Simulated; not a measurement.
# Hf2Sb8, r2SCAN: a self-consistent calculation at fixed positions

Program: an electronic-structure code (development build), plane waves with its own PAW datasets. The cell is a known structure type with other elements put in, at an estimated volume. It was generated, and needn't be a real material.

## Input

Lengths are in Å, energies in eV and positions fractional. Keys for the starting density, mixing and convergence are left out.

```yaml
crystal:
  lattice:
    - [6.534268, 0.0, 0.0]
    - [0.0, 7.618665, 0.0]
    - [-2.089933, 0.0, 6.052434]
  atoms:
    - { symbol: Hf, position: [0.5, 0.33737, 0.25] }
    - { symbol: Hf, position: [0.5, 0.66263, 0.75] }
    - { symbol: Sb, position: [0.2742, 0.6063, 0.0029] }
    - { symbol: Sb, position: [0.7258, 0.6063, 0.4971] }
    - { symbol: Sb, position: [0.7258, 0.3937, 0.9971] }
    - { symbol: Sb, position: [0.2742, 0.3937, 0.5029] }
    - { symbol: Sb, position: [0.2443, 0.1375, 0.0233] }
    - { symbol: Sb, position: [0.7557, 0.1375, 0.4767] }
    - { symbol: Sb, position: [0.7557, 0.8625, 0.9767] }
    - { symbol: Sb, position: [0.2443, 0.8625, 0.5233] }
kpoints:
  mp_grid: { grid: [3, 3, 3], shift: [0.0, 0.5, 0.5] }
magnetization:
  spin_polarized: false
scf:
  occupations: { method: fermi_dirac, width: 0.031 }
  lower_state_search: "off"
hamiltonian:
  pseudopotentials: { kind: paw }
  xc: r2scan
basis:
  ecutwfc: 500
```

## Result

- Free energy: -83447.9685 eV per cell, -8344.7968 eV per atom (its zero depends on the PAW datasets)
- Energy extrapolated to zero smearing: -83447.9534 eV per cell
- Valence electrons: 172
- k-points at the start of the run: 10
- Spin: not polarised

Electrons near each atom are the smooth valence density's integral over a sphere (radii in Å: Hf 1.40, Sb 1.40). The spheres may overlap, only waves up to 11 Å⁻¹ are summed, and the values aren't ionic charges.

| Atom | Electrons |
|---|---|
| Hf 1 | 24.99 |
| Hf 2 | 24.99 |
| Sb 3 | 13.16 |
| Sb 4 | 13.16 |
| Sb 5 | 13.16 |
| Sb 6 | 13.16 |
| Sb 7 | 13.15 |
| Sb 8 | 13.15 |
| Sb 9 | 13.15 |
| Sb 10 | 13.15 |

Long-wave Fourier components of the smooth valence density, as its integral over the cell times exp(-iG·r), in electrons:

| h k l | d, Å | Re | Im |
|---|---|---|---|
| 0 1 0 | 7.619 | -32.5 | 0.00 |
| 1 0 0 | 6.176 | -52.7 | 0.00 |
| 1 1 0 | 4.798 | 29.6 | 0.00 |
| 1 -1 0 | 4.798 | 29.6 | 0.00 |
| 0 1 1 | 4.739 | -42.0 | 0.00 |
| 0 1 -1 | 4.739 | 42.0 | 0.00 |
| 1 1 -1 | 4.332 | -42.2 | 0.00 |
| 1 -1 -1 | 4.332 | 42.2 | 0.00 |
| 0 2 0 | 3.809 | -15.1 | 0.00 |
| 1 1 1 | 3.367 | 26.6 | 0.00 |
| 1 -1 1 | 3.367 | -26.6 | 0.00 |
| 1 2 0 | 3.242 | 15.4 | 0.00 |
| 1 -2 0 | 3.242 | 15.4 | 0.00 |
| 0 2 1 | 3.224 | 26.6 | 0.00 |

This state isn't known to be the ground state.
